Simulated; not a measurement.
# Pt3BNd, a composed functional: a self-consistent calculation at fixed positions

Program: an electronic-structure code (development build), plane waves with its own PAW datasets. The cell matches entry 1511262 of the Crystallography Open Database, at 0.987 times its volume per atom.

## Input

Lengths are in Å, energies in eV and positions fractional. Keys for the starting density, mixing and convergence are left out.

```yaml
crystal:
  lattice:
    - [3.971289, 0.0, 0.0]
    - [0.0, 3.971289, 0.0]
    - [0.0, 0.0, 5.025089]
  atoms:
    - { symbol: Pt, position: [0.5, 0.5, 0.1059] }
    - { symbol: B, position: [0.5, 0.5, 0.662] }
    - { symbol: Pt, position: [0.0, 0.5, 0.5] }
    - { symbol: Pt, position: [0.5, 0.0, 0.5] }
    - { symbol: Nd, position: [0.0, 0.0, 0.0] }
kpoints:
  mp_grid: { grid: [5, 5, 4], shift: [0.5, 0.5, 0.0] }
magnetization:
  spin_polarized: false
scf:
  occupations: { method: fermi_dirac }
  lower_state_search: standard
hamiltonian:
  pseudopotentials: { kind: paw }
  xc: { exchange: r2scan, correlation: pbesol }
basis:
  ecutwfc: 500
```

## Result

- Free energy: -45165.7439 eV per cell, -9033.1488 eV per atom (its zero depends on the PAW datasets)
- Energy extrapolated to zero smearing: -45165.5640 eV per cell
- Valence electrons: 71
- k-points at the start of the run: 51 (the crystal's symmetry wasn't imposed)
- Spin: not polarised

Electrons near each atom are the smooth valence density's integral over a sphere (radii in Å: Pt 1.40, B 1.15, Nd 1.40). The spheres may overlap, only waves up to 11 Å⁻¹ are summed, and the values aren't ionic charges.

| Atom | Electrons |
|---|---|
| Pt 1 | 17.29 |
| B 2 | 3.17 |
| Pt 3 | 17.27 |
| Pt 4 | 17.28 |
| Nd 5 | 11.63 |

Long-wave Fourier components of the smooth valence density, as its integral over the cell times exp(-iG·r), in electrons:

| h k l | d, Å | Re | Im |
|---|---|---|---|
| 0 0 1 | 5.025 | -8.90 | -7.24 |
| 0 1 0 | 3.971 | -6.53 | 0.00 |
| 1 0 0 | 3.971 | -6.54 | 0.00 |
| 0 1 1 | 3.116 | -1.39 | 5.68 |
| 0 1 -1 | 3.116 | -1.39 | -5.68 |
| 1 0 1 | 3.116 | -1.39 | 5.68 |
| 1 0 -1 | 3.116 | -1.39 | -5.68 |
| 1 1 0 | 2.808 | -3.01 | 0.00 |
| 1 -1 0 | 2.808 | -3.01 | 0.00 |
| 0 0 2 | 2.513 | 24.8 | -9.69 |
| 1 1 1 | 2.451 | 28.7 | -4.58 |
| 1 1 -1 | 2.451 | 28.7 | 4.58 |
| 1 -1 1 | 2.451 | 28.7 | -4.58 |
| 1 -1 -1 | 2.451 | 28.7 | 4.58 |

This state isn't known to be the ground state.
